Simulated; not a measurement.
# Cl11Sb4, a composed functional: a self-consistent calculation at fixed positions

Program: an electronic-structure code (development build), plane waves with its own PAW datasets. The cell is a crystal's, with a point defect. It was generated, and needn't be a real material.

## Input

Lengths are in Å, energies in eV and positions fractional. Keys for the starting density, mixing and convergence are left out.

```yaml
crystal:
  lattice:
    - [7.448492, 0.021088, 0.078956]
    - [0.025184, 9.179857, -0.220449]
    - [0.064647, -0.151138, 6.146243]
  atoms:
    - { symbol: Cl, position: [0.07733, 0.752774, 0.320725] }
    - { symbol: Cl, position: [0.459731, 0.236998, 0.866558] }
    - { symbol: Cl, position: [0.94832, 0.254697, 0.697623] }
    - { symbol: Cl, position: [0.147762, 0.953913, 0.82537] }
    - { symbol: Cl, position: [0.67433, 0.960594, 0.712611] }
    - { symbol: Cl, position: [0.318773, 0.439323, 0.367158] }
    - { symbol: Cl, position: [0.799053, 0.431767, 0.165915] }
    - { symbol: Sb, position: [0.947585, 0.746396, 0.981538] }
    - { symbol: Sb, position: [0.437417, 0.764662, 0.512933] }
    - { symbol: Sb, position: [0.549278, 0.250185, 0.463413] }
    - { symbol: Sb, position: [0.028917, 0.290858, 0.018161] }
    - { symbol: Cl, position: [0.18954, 0.523296, 0.864343] }
    - { symbol: Cl, position: [0.687647, 0.537558, 0.609052] }
    - { symbol: Cl, position: [0.336311, 0.023062, 0.364614] }
    - { symbol: Cl, position: [0.811688, 0.066291, 0.17414] }
kpoints:
  mp_grid: { grid: [3, 2, 3], shift: [0.0, 0.5, 0.5] }
magnetization:
  spin_polarized: false
scf:
  occupations: { method: fermi_dirac }
  lower_state_search: "off"
hamiltonian:
  pseudopotentials: { kind: paw }
  xc: { exchange: { pbe: 0.67, rpbe: 0.33 }, correlation: lda }
basis:
  ecutwfc: 420
```

## Result

- Free energy: -38278.3778 eV per cell, -2551.8919 eV per atom (its zero depends on the PAW datasets)
- Energy extrapolated to zero smearing: -38278.3077 eV per cell
- Valence electrons: 137
- k-points at the start of the run: 9
- Spin: not polarised

Electrons near each atom are the smooth valence density's integral over a sphere (radii in Å: Cl 1.28, Sb 1.40). The spheres may overlap, only waves up to 11 Å⁻¹ are summed, and the values aren't ionic charges.

| Atom | Electrons |
|---|---|
| Cl 1 | 6.28 |
| Cl 2 | 6.20 |
| Cl 3 | 6.47 |
| Cl 4 | 6.16 |
| Cl 5 | 6.15 |
| Cl 6 | 6.22 |
| Cl 7 | 6.33 |
| Sb 8 | 12.77 |
| Sb 9 | 12.70 |
| Sb 10 | 12.70 |
| Sb 11 | 13.29 |
| Cl 12 | 6.20 |
| Cl 13 | 6.19 |
| Cl 14 | 6.20 |
| Cl 15 | 6.20 |

Long-wave Fourier components of the smooth valence density, as the integral over the cell of the density times exp(-iG·r), in electrons:

| h k l | d, Å | Re | Im |
|---|---|---|---|
| 0 1 0 | 9.171 | -1.81 | -8.92 |
| 1 0 0 | 7.447 | 5.22 | -0.37 |
| 0 0 1 | 6.140 | -1.80 | 2.98 |
| 1 1 0 | 5.799 | 2.39 | 5.75 |
| 1 -1 0 | 5.763 | -11.2 | -4.90 |
| 0 1 -1 | 5.221 | -0.26 | -7.13 |
| 0 1 1 | 4.991 | -4.90 | -2.28 |
| 1 0 1 | 4.788 | 45.3 | 2.44 |
| 1 0 -1 | 4.689 | 46.6 | 3.72 |
| 0 2 0 | 4.586 | -24.4 | 10.5 |
| 1 -1 1 | 4.304 | 0.70 | 6.02 |
| 1 1 -1 | 4.246 | -16.1 | 10.5 |
| 1 1 1 | 4.186 | -8.27 | 2.49 |
| 1 -1 -1 | 4.107 | 12.9 | -2.06 |

This state isn't known to be the ground state.
